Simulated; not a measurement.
# Gd2Mn2Si2, HSE06: a self-consistent calculation at fixed positions

Program: an electronic-structure code (development build), plane waves with its own PAW datasets. The cell matches entry 1521339 of the Crystallography Open Database, at 0.992 times its volume per atom.

## Input

Lengths are in Å, energies in eV and positions fractional. Keys for the starting density, mixing and convergence are left out.

```yaml
crystal:
  lattice:
    - [4.00551882, 0.0, 0.0]
    - [0.0, 4.00551882, 0.0]
    - [0.0, 0.0, 7.14131343]
  atoms:
    - { symbol: Gd, position: [0.25, 0.25, 0.661], spin: 7.0 }
    - { symbol: Gd, position: [0.75, 0.75, 0.339], spin: -7.0 }
    - { symbol: Mn, position: [0.75, 0.25, 0.0], spin: 4.5 }
    - { symbol: Mn, position: [0.25, 0.75, 0.0], spin: -4.5 }
    - { symbol: Si, position: [0.25, 0.25, 0.22] }
    - { symbol: Si, position: [0.75, 0.75, 0.78] }
kpoints:
  mp_grid: { grid: [3, 3, 2], shift: [0, 0, 0] }
magnetization:
  spin_polarized: true
scf:
  occupations: { method: fermi_dirac, width: 0.03 }
hamiltonian:
  pseudopotentials: { kind: paw }
  xc: hse06
basis:
  ecutwfc: 420
```

## Result

The hybrid ran on the mesh above. Its free energy and density were then corrected to a 5×5×3 mesh, by adding the change that a PBE run showed between the two meshes.

- Free energy: -27741.9323 eV per cell, -4623.6554 eV per atom (its zero depends on the PAW datasets)
- Valence electrons: 74
- k-points at the start of the run: 8
- Spin: collinear
- Total spin moment of the cell: about -15.9 μB

Electrons near each atom are the smooth valence density's integral over a sphere (radii in Å: Gd 1.40, Mn 1.40, Si 1.40). The spheres may overlap, only waves up to 11 Å⁻¹ are summed, and the values aren't ionic charges. The spin moments are the program's own, from other spheres that don't overlap.

| Atom | Electrons | Spin moment, μB |
|---|---|---|
| Gd 1 | 15.76 | -7.29 |
| Gd 2 | 15.76 | -7.29 |
| Mn 3 | 14.43 | 3.82 |
| Mn 4 | 14.39 | -3.98 |
| Si 5 | 3.61 | 0.05 |
| Si 6 | 3.61 | 0.05 |

Long-wave Fourier components of the smooth valence density, as its integral over the cell times exp(-iG·r), in electrons:

| h k l | d, Å | Re | Im |
|---|---|---|---|
| 0 0 1 | 7.141 | 12.1 | 0.00 |
| 0 1 0 | 4.005 | 0.00 | -0.03 |
| 1 0 0 | 4.005 | 0.00 | 0.03 |
| 0 0 2 | 3.571 | 9.03 | 0.00 |
| 0 1 1 | 3.494 | 16.6 | -0.06 |
| 0 1 -1 | 3.494 | -16.6 | -0.06 |
| 1 0 1 | 3.494 | 16.6 | 0.06 |
| 1 0 -1 | 3.494 | -16.6 | 0.06 |
| 1 1 0 | 2.832 | -1.56 | 0.00 |
| 1 -1 0 | 2.832 | 1.56 | 0.00 |
| 0 1 2 | 2.665 | -17.2 | 0.03 |
| 0 1 -2 | 2.665 | 17.2 | 0.03 |
| 1 0 2 | 2.665 | -17.2 | -0.03 |
| 1 0 -2 | 2.665 | 17.2 | -0.03 |

This state isn't known to be the ground state.
